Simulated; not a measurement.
# Cu2Al4, r2SCAN: a self-consistent calculation at fixed positions

Program: an electronic-structure code (development build), plane waves with its own PAW datasets. The cell is a slab in vacuum. It was generated, and needn't be a real material.

## Input

Lengths are in Å, energies in eV and positions fractional. Keys for the starting density, mixing and convergence are left out.

```yaml
crystal:
  lattice:
    - [4.857866, 0.0, 0.0]
    - [-1.171045, 4.678791, 0.0]
    - [0.0, 0.0, 11.893338]
  atoms:
    - { symbol: Cu, position: [0.098771, 0.840018, 0.087735] }
    - { symbol: Cu, position: [0.318798, 0.718891, 0.220506] }
    - { symbol: Al, position: [0.741492, 0.524112, 0.20708] }
    - { symbol: Al, position: [0.218577, 0.433745, 0.0652] }
    - { symbol: Al, position: [0.653278, 0.088757, 0.099927] }
    - { symbol: Al, position: [0.158102, 0.14581, 0.251423] }
kpoints:
  mp_grid: { grid: [4, 4, 1], shift: [0.5, 0.0, 0.0] }
magnetization:
  spin_polarized: false
scf:
  occupations: { method: gaussian, width: 0.0495 }
  lower_state_search: "off"
hamiltonian:
  pseudopotentials: { kind: paw }
  xc: r2scan
basis:
  ecutwfc: 500
```

## Result

- Free energy: -15419.7916 eV per cell, -2569.9653 eV per atom (its zero depends on the PAW datasets)
- Energy extrapolated to zero smearing: -15419.7865 eV per cell
- Valence electrons: 50
- k-points at the start of the run: 8
- Spin: not polarised

Electrons near each atom are the smooth valence density's integral over a sphere (radii in Å: Cu 1.40, Al 1.40). The spheres may overlap, only waves up to 11 Å⁻¹ are summed, and the values aren't ionic charges.

| Atom | Electrons |
|---|---|
| Cu 1 | 19.10 |
| Cu 2 | 19.11 |
| Al 3 | 2.11 |
| Al 4 | 2.22 |
| Al 5 | 2.06 |
| Al 6 | 2.02 |

Long-wave Fourier components of the smooth valence density, as its integral over the cell times exp(-iG·r), in electrons:

| h k l | d, Å | Re | Im |
|---|---|---|---|
| 0 0 1 | 11.893 | 24.7 | -36.0 |
| 0 0 2 | 5.947 | -10.2 | -26.5 |
| 1 0 0 | 4.713 | 6.81 | -25.1 |
| 0 1 0 | 4.679 | 5.08 | 28.5 |
| 1 0 1 | 4.381 | -9.69 | -11.4 |
| 1 0 -1 | 4.381 | 29.5 | -10.4 |
| 0 1 1 | 4.354 | 28.2 | 12.7 |
| 0 1 -1 | 4.354 | -15.4 | 15.1 |
| 0 0 3 | 3.964 | -11.0 | -2.70 |
| 1 -1 0 | 3.816 | -13.4 | -6.31 |
| 1 0 2 | 3.693 | -1.37 | 0.13 |
| 1 0 -2 | 3.693 | 24.5 | 17.6 |
| 0 1 2 | 3.677 | 23.2 | -14.1 |
| 0 1 -2 | 3.677 | -10.2 | -2.14 |

This state isn't known to be the ground state.
